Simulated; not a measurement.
# F4Pd, a composed functional: a self-consistent calculation at fixed positions

Program: an electronic-structure code (development build), plane waves with its own PAW datasets. The system is an isolated atom, molecule or cluster in a periodic box.

## Input

Lengths are in Å, energies in eV and positions fractional. Keys for the starting density, mixing and convergence are left out.

```yaml
crystal:
  lattice:
    - [11.690228, 0.0, 0.0]
    - [0.0, 11.690228, 0.0]
    - [0.0, 0.0, 11.690228]
  atoms:
    - { symbol: F, position: [0.5, 0.356747525, 0.5] }
    - { symbol: F, position: [0.356747525, 0.5, 0.5] }
    - { symbol: F, position: [0.5, 0.643252475, 0.5] }
    - { symbol: F, position: [0.643252475, 0.5, 0.5] }
    - { symbol: Pd, position: [0.5, 0.5, 0.5], spin: 1 }
kpoints:
  mp_grid: { grid: [1, 1, 1], shift: [0.0, 0.0, 0.0] }
magnetization:
  spin_polarized: true
scf:
  occupations: { method: fermi_dirac }
hamiltonian:
  pseudopotentials: { kind: paw }
  xc: { exchange: { slater: 0.67, b88: 0.33 }, correlation: lda }
basis:
  ecutwfc: 420
```

## Result

- Free energy: -10109.1772 eV per cell, -2021.8354 eV per atom (its zero depends on the PAW datasets)
- Energy extrapolated to zero smearing: -10109.0984 eV per cell
- Valence electrons: 46
- k-points at the start of the run: 1
- Spin: collinear
- Total spin moment of the cell: about 2.0 μB

Electrons near each atom are the smooth valence density's integral over a sphere (radii in Å: F 0.96, Pd 1.40). The spheres may overlap, only waves up to 11 Å⁻¹ are summed, and the values aren't ionic charges. The spin moments are the program's own, from other spheres that don't overlap.

| Atom | Electrons | Spin moment, μB |
|---|---|---|
| F 1 | 6.81 | 0.20 |
| F 2 | 6.81 | 0.20 |
| F 3 | 6.81 | 0.20 |
| F 4 | 6.81 | 0.20 |
| Pd 5 | 20.28 | 0.77 |

Long-wave Fourier components of the smooth valence density, as its integral over the cell times exp(-iG·r), in electrons:

| h k l | d, Å | Re | Im |
|---|---|---|---|
| 0 0 1 | 11.690 | -44.9 | 0.00 |
| 0 1 0 | 11.690 | -39.6 | 0.00 |
| 1 0 0 | 11.690 | -39.6 | 0.00 |
| 0 1 1 | 8.266 | 38.6 | 0.00 |
| 0 1 -1 | 8.266 | 38.6 | 0.00 |
| 1 0 1 | 8.266 | 38.6 | 0.00 |
| 1 0 -1 | 8.266 | 38.6 | 0.00 |
| 1 1 0 | 8.266 | 33.4 | 0.00 |
| 1 -1 0 | 8.266 | 33.4 | 0.00 |
| 1 1 1 | 6.749 | -32.6 | 0.00 |
| 1 1 -1 | 6.749 | -32.6 | 0.00 |
| 1 -1 1 | 6.749 | -32.6 | 0.00 |
| 1 -1 -1 | 6.749 | -32.6 | 0.00 |
| 0 0 2 | 5.845 | 41.8 | 0.00 |

This state isn't known to be the ground state.
